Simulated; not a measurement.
# SrEu2NiSe5, PBE: a self-consistent calculation at fixed positions

Program: an electronic-structure code (development build), plane waves with its own PAW datasets. The cell is a known structure type with other elements put in, then strained and with its atoms displaced. It was generated, and needn't be a real material.

## Input

Lengths are in Å, energies in eV and positions fractional. Keys for the starting density, mixing and convergence are left out.

```yaml
crystal:
  lattice:
    - [0.106884, 6.7973, 0.094024]
    - [4.426275, 0.069409, -0.023563]
    - [2.302257, 3.340908, -6.767453]
  atoms:
    - { symbol: Sr, position: [0.988886, 0.005403, 0.001519] }
    - { symbol: Eu, position: [0.707749, 0.204365, 0.596191] }
    - { symbol: Eu, position: [0.304009, 0.796444, 0.414373] }
    - { symbol: Ni, position: [0.50233, 0.500803, 0.000649] }
    - { symbol: Se, position: [0.111684, 0.364984, 0.286392] }
    - { symbol: Se, position: [0.597012, 0.339164, 0.300368] }
    - { symbol: Se, position: [0.8901, 0.639886, 0.719909] }
    - { symbol: Se, position: [0.406299, 0.655483, 0.714835] }
    - { symbol: Se, position: [0.513635, 0.027821, 0.979458] }
kpoints:
  mp_grid: { grid: [3, 4, 3], shift: [0.5, 0.5, 0.0] }
magnetization:
  spin_polarized: false
scf:
  occupations: { method: fermi_dirac }
  lower_state_search: "off"
hamiltonian:
  pseudopotentials: { kind: paw }
  xc: pbe
basis:
  ecutwfc: 420
```

## Result

- Free energy: -54260.5035 eV per cell, -6028.9448 eV per atom (its zero depends on the PAW datasets)
- Energy extrapolated to zero smearing: -54259.7344 eV per cell
- Valence electrons: 142
- k-points at the start of the run: 18
- Spin: not polarised

Electrons near each atom are the smooth valence density's integral over a sphere (radii in Å: Sr 1.40, Eu 1.40, Ni 1.38, Se 1.40). The spheres may overlap, only waves up to 11 Å⁻¹ are summed, and the values aren't ionic charges.

| Atom | Electrons |
|---|---|
| Sr 1 | 7.91 |
| Eu 2 | 14.98 |
| Eu 3 | 14.89 |
| Ni 4 | 17.93 |
| Se 5 | 15.13 |
| Se 6 | 15.19 |
| Se 7 | 15.18 |
| Se 8 | 15.20 |
| Se 9 | 15.47 |

Long-wave Fourier components of the smooth valence density, as its integral over the cell times exp(-iG·r), in electrons:

| h k l | d, Å | Re | Im |
|---|---|---|---|
| 0 0 1 | 6.800 | 0.81 | 3.07 |
| 1 0 0 | 6.145 | -33.5 | 2.48 |
| 1 0 1 | 6.011 | -31.5 | -0.02 |
| 0 1 1 | 4.221 | -22.4 | 0.15 |
| 0 1 0 | 4.194 | -20.4 | -2.42 |
| 1 0 -1 | 3.820 | 0.05 | 3.09 |
| 1 1 1 | 3.762 | -10.5 | 2.93 |
| 1 0 2 | 3.724 | -5.01 | -3.83 |
| 1 -1 0 | 3.655 | -15.3 | 0.14 |
| 0 0 2 | 3.400 | -1.84 | 4.98 |
| 2 0 1 | 3.396 | 5.41 | -0.24 |
| 1 1 0 | 3.300 | 23.9 | 2.86 |
| 1 1 2 | 3.284 | 24.9 | -1.49 |
| 1 -1 -1 | 3.252 | 24.7 | 0.76 |

This state isn't known to be the ground state.
